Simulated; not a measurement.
# AgLu, r2SCAN: a self-consistent calculation at fixed positions

Program: an electronic-structure code (development build), plane waves with its own PAW datasets. The cell is a known structure type with other elements put in, then strained and with its atoms displaced. It was generated, and needn't be a real material.

## Input

Lengths are in Å, energies in eV and positions fractional. Keys for the starting density, mixing and convergence are left out.

```yaml
crystal:
  lattice:
    - [3.66679, 0.025916, 0.034196]
    - [0.025916, 3.642485, 0.053092]
    - [0.034196, 0.053092, 3.690026]
  atoms:
    - { symbol: Ag, position: [0.42694, 0.545393, 0.583507] }
    - { symbol: Lu, position: [0.944785, 0.949913, 0.929266] }
kpoints:
  mp_grid: { grid: [5, 5, 5], shift: [0.5, 0.5, 0.5] }
magnetization:
  spin_polarized: false
scf:
  occupations: { method: methfessel_paxton, width: 0.0986 }
  lower_state_search: "off"
hamiltonian:
  pseudopotentials: { kind: paw }
  xc: r2scan
basis:
  ecutwfc: 500
```

## Result

- Free energy: -22347.5883 eV per cell, -11173.7941 eV per atom (its zero depends on the PAW datasets)
- Energy extrapolated to zero smearing: -22347.5879 eV per cell
- Valence electrons: 44
- k-points at the start of the run: 63
- Spin: not polarised

Electrons near each atom are the smooth valence density's integral over a sphere (radii in Å: Ag 1.40, Lu 1.40). The spheres may overlap, only waves up to 11 Å⁻¹ are summed, and the values aren't ionic charges.

| Atom | Electrons |
|---|---|
| Ag 1 | 18.20 |
| Lu 2 | 22.81 |

Long-wave Fourier components of the smooth valence density, as its integral over the cell times exp(-iG·r), in electrons:

| h k l | d, Å | Re | Im |
|---|---|---|---|
| 0 0 1 | 3.688 | 4.73 | 15.4 |
| 1 0 0 | 3.666 | 4.97 | 0.08 |
| 0 1 0 | 3.641 | 4.26 | 9.91 |
| 0 1 1 | 2.629 | 19.1 | 2.63 |
| 1 0 1 | 2.624 | 22.3 | 10.5 |
| 1 1 0 | 2.601 | 23.4 | 11.6 |
| 1 0 -1 | 2.577 | 21.6 | 7.71 |
| 1 -1 0 | 2.566 | 23.6 | 7.98 |
| 0 1 -1 | 2.555 | 26.0 | 0.60 |
| 1 1 1 | 2.160 | -2.42 | 15.3 |
| 1 -1 -1 | 2.114 | 9.65 | -13.8 |
| 1 -1 1 | 2.099 | 3.19 | 4.16 |
| 1 1 -1 | 2.093 | 6.20 | -2.80 |
| 0 0 2 | 1.844 | 10.9 | 2.54 |

This state isn't known to be the ground state.
